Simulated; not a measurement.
# Mg8Pt4Si4, PBE: a self-consistent calculation at fixed positions

Program: an electronic-structure code (development build), plane waves with its own PAW datasets. The cell is disordered. It was generated, and needn't be a real material.

## Input

Lengths are in Å, energies in eV and positions fractional. Keys for the starting density, mixing and convergence are left out.

```yaml
crystal:
  lattice:
    - [7.169794, -0.860481, -2.064557]
    - [-0.209874, 5.780519, -0.83435]
    - [-0.135687, 1.061013, 7.158936]
  atoms:
    - { symbol: Mg, position: [0.571466, 0.016246, 0.365391] }
    - { symbol: Mg, position: [0.547615, 0.291699, 0.044029] }
    - { symbol: Mg, position: [0.878673, 0.764289, 0.106109] }
    - { symbol: Mg, position: [0.519718, 0.543042, 0.349531] }
    - { symbol: Mg, position: [0.93136, 0.140353, 0.82224] }
    - { symbol: Mg, position: [0.539005, 0.276606, 0.664847] }
    - { symbol: Mg, position: [0.685836, 0.738859, 0.714388] }
    - { symbol: Mg, position: [0.500298, 0.773651, 0.012555] }
    - { symbol: Pt, position: [0.205521, 0.046569, 0.159593] }
    - { symbol: Pt, position: [0.14716, 0.483955, 0.217153] }
    - { symbol: Pt, position: [0.256744, 0.031094, 0.769702] }
    - { symbol: Pt, position: [0.888494, 0.178052, 0.285201] }
    - { symbol: Si, position: [0.878496, 0.569997, 0.474811] }
    - { symbol: Si, position: [0.091344, 0.678581, 0.889612] }
    - { symbol: Si, position: [0.139834, 0.819424, 0.440997] }
    - { symbol: Si, position: [0.284463, 0.522634, 0.718222] }
kpoints:
  mp_grid: { grid: [3, 3, 3], shift: [0.5, 0.0, 0.5] }
magnetization:
  spin_polarized: false
scf:
  occupations: { method: fermi_dirac }
  lower_state_search: "off"
hamiltonian:
  pseudopotentials: { kind: paw }
  xc: pbe
basis:
  ecutwfc: 420
```

## Result

- Free energy: -68025.5048 eV per cell, -4251.5940 eV per atom (its zero depends on the PAW datasets)
- Energy extrapolated to zero smearing: -68025.3911 eV per cell
- Valence electrons: 168
- k-points at the start of the run: 14
- Spin: not polarised

Electrons near each atom are the smooth valence density's integral over a sphere (radii in Å: Mg 1.40, Pt 1.40, Si 1.40). The spheres may overlap, only waves up to 11 Å⁻¹ are summed, and the values aren't ionic charges.

| Atom | Electrons |
|---|---|
| Mg 1 | 9.12 |
| Mg 2 | 9.04 |
| Mg 3 | 9.25 |
| Mg 4 | 9.22 |
| Mg 5 | 8.88 |
| Mg 6 | 9.11 |
| Mg 7 | 9.07 |
| Mg 8 | 9.15 |
| Pt 9 | 16.94 |
| Pt 10 | 17.01 |
| Pt 11 | 17.01 |
| Pt 12 | 16.89 |
| Si 13 | 3.16 |
| Si 14 | 3.35 |
| Si 15 | 3.41 |
| Si 16 | 3.20 |

Long-wave Fourier components of the smooth valence density, as the integral over the cell of the density times exp(-iG·r), in electrons:

| h k l | d, Å | Re | Im |
|---|---|---|---|
| 1 0 0 | 7.104 | -0.37 | -11.0 |
| 0 0 1 | 6.887 | 17.3 | -24.1 |
| 1 0 -1 | 5.943 | 8.02 | 4.20 |
| 0 1 0 | 5.807 | 19.8 | -12.6 |
| 1 -1 0 | 4.766 | 9.93 | -2.38 |
| 0 1 -1 | 4.508 | 13.7 | -6.24 |
| 0 1 1 | 4.374 | 1.73 | 14.9 |
| 1 0 1 | 4.324 | 5.13 | -25.7 |
| 1 -1 -1 | 4.302 | -14.8 | -15.7 |
| 1 1 0 | 4.267 | 2.79 | -12.3 |
| 1 1 -1 | 4.019 | -11.8 | -3.90 |
| 2 0 -1 | 3.647 | 4.64 | 12.5 |
| 1 -1 1 | 3.623 | 26.3 | 4.05 |
| 1 0 -2 | 3.558 | -10.9 | 14.6 |

This state isn't known to be the ground state.
